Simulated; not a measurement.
# Lu2Si2Au2, PBE: a self-consistent calculation at fixed positions

Program: an electronic-structure code (development build), plane waves with its own PAW datasets. The cell is strained, with displaced atoms. It was generated, and needn't be a real material.

## Input

Lengths are in Å, energies in eV and positions fractional. Keys for the starting density, mixing and convergence are left out.

```yaml
crystal:
  lattice:
    - [2.071381, 3.654786, -0.019813]
    - [-2.107626, 3.675712, 0.014118]
    - [-0.056866, -0.00551, 6.986178]
  atoms:
    - { symbol: Lu, position: [0.051295, 0.943159, 0.997198] }
    - { symbol: Lu, position: [0.96255, 0.022434, 0.502137] }
    - { symbol: Si, position: [0.301063, 0.320193, 0.299023] }
    - { symbol: Si, position: [0.358077, 0.347241, 0.685584] }
    - { symbol: Au, position: [0.584822, 0.675106, 0.22606] }
    - { symbol: Au, position: [0.69874, 0.701118, 0.761194] }
kpoints:
  mp_grid: { grid: [5, 5, 3], shift: [0.0, 0.0, 0.0] }
magnetization:
  spin_polarized: false
scf:
  occupations: { method: fermi_dirac }
  lower_state_search: "off"
hamiltonian:
  pseudopotentials: { kind: paw }
  xc: pbe
basis:
  ecutwfc: 420
```

## Result

- Free energy: -57038.0367 eV per cell, -9506.3394 eV per atom (its zero depends on the PAW datasets)
- Energy extrapolated to zero smearing: -57038.0185 eV per cell
- Valence electrons: 96
- k-points at the start of the run: 38
- Spin: not polarised

Electrons near each atom are the smooth valence density's integral over a sphere (radii in Å: Lu 1.40, Si 1.40, Au 1.40). The spheres may overlap, only waves up to 11 Å⁻¹ are summed, and the values aren't ionic charges.

| Atom | Electrons |
|---|---|
| Lu 1 | 23.06 |
| Lu 2 | 23.20 |
| Si 3 | 3.73 |
| Si 4 | 3.78 |
| Au 5 | 18.26 |
| Au 6 | 18.22 |

Long-wave Fourier components of the smooth valence density, as the integral over the cell of the density times exp(-iG·r), in electrons:

| h k l | d, Å | Re | Im |
|---|---|---|---|
| 0 0 1 | 6.986 | 1.54 | 0.76 |
| 1 1 0 | 3.665 | 24.5 | -16.3 |
| 0 1 0 | 3.646 | 24.7 | 26.1 |
| 1 0 0 | 3.615 | 18.9 | 15.2 |
| 0 0 2 | 3.493 | 9.40 | -2.15 |
| 0 1 1 | 3.250 | -2.71 | 14.4 |
| 1 1 -1 | 3.248 | 5.04 | 3.88 |
| 1 1 1 | 3.243 | -5.74 | -12.5 |
| 1 0 -1 | 3.230 | 3.91 | -14.1 |
| 0 1 -1 | 3.215 | -0.52 | 9.91 |
| 1 0 1 | 3.191 | -7.62 | -0.46 |
| 0 1 2 | 2.539 | 38.3 | -12.6 |
| 1 0 -2 | 2.531 | 40.5 | -16.8 |
| 1 1 -2 | 2.531 | 41.3 | 17.3 |

This state isn't known to be the ground state.
